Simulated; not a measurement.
# SrCrS2, PBE: a self-consistent calculation at fixed positions

Program: an electronic-structure code (development build), plane waves with its own PAW datasets. The cell is a known structure type with other elements put in, at an estimated volume. It was generated, and needn't be a real material.

## Input

Lengths are in Å, energies in eV and positions fractional. Keys for the starting density, mixing and convergence are left out.

```yaml
crystal:
  lattice:
    - [1.88267, 3.26088, 0.0]
    - [-1.88267, 3.26088, 0.0]
    - [0.0, -2.173916, 6.882923]
  atoms:
    - { symbol: Sr, position: [0.5, 0.5, 0.5] }
    - { symbol: Cr, position: [0.0, 0.0, 0.0] }
    - { symbol: S, position: [0.2662, 0.2662, 0.7986] }
    - { symbol: S, position: [0.7338, 0.7338, 0.2014] }
kpoints:
  mp_grid: { grid: [6, 6, 3], shift: [0.0, 0.0, 0.0] }
magnetization:
  spin_polarized: false
scf:
  occupations: { method: tetrahedron }
  lower_state_search: "off"
hamiltonian:
  pseudopotentials: { kind: paw }
  xc: pbe
basis:
  ecutwfc: 420
```

## Result

- Free energy: -8729.0862 eV per cell, -2182.2716 eV per atom (its zero depends on the PAW datasets)
- Valence electrons: 36
- k-points at the start of the run: 34
- Spin: not polarised

Electrons near each atom are the smooth valence density's integral over a sphere (radii in Å: Sr 1.40, Cr 1.40, S 1.32). The spheres may overlap, only waves up to 11 Å⁻¹ are summed, and the values aren't ionic charges.

| Atom | Electrons |
|---|---|
| Sr 1 | 8.09 |
| Cr 2 | 13.01 |
| S 3 | 5.35 |
| S 4 | 5.35 |

Long-wave Fourier components of the smooth valence density, as its integral over the cell times exp(-iG·r), in electrons:

| h k l | d, Å | Re | Im |
|---|---|---|---|
| 0 0 1 | 6.883 | 7.65 | 0.00 |
| 0 0 2 | 3.442 | 10.0 | 0.00 |
| 1 0 0 | 3.221 | 4.16 | 0.00 |
| 0 1 0 | 3.221 | 4.16 | 0.00 |
| 1 1 -1 | 3.221 | 4.16 | 0.00 |
| 1 0 -1 | 3.110 | 8.87 | 0.00 |
| 0 1 -1 | 3.110 | 8.87 | 0.00 |
| 1 1 0 | 3.110 | 8.87 | 0.00 |
| 1 0 1 | 2.757 | 17.1 | 0.00 |
| 0 1 1 | 2.757 | 17.1 | 0.00 |
| 1 1 -2 | 2.757 | 17.1 | 0.00 |
| 1 0 -2 | 2.559 | 2.83 | 0.00 |
| 0 1 -2 | 2.559 | 2.83 | 0.00 |
| 1 1 1 | 2.559 | 2.83 | 0.00 |

This state isn't known to be the ground state.
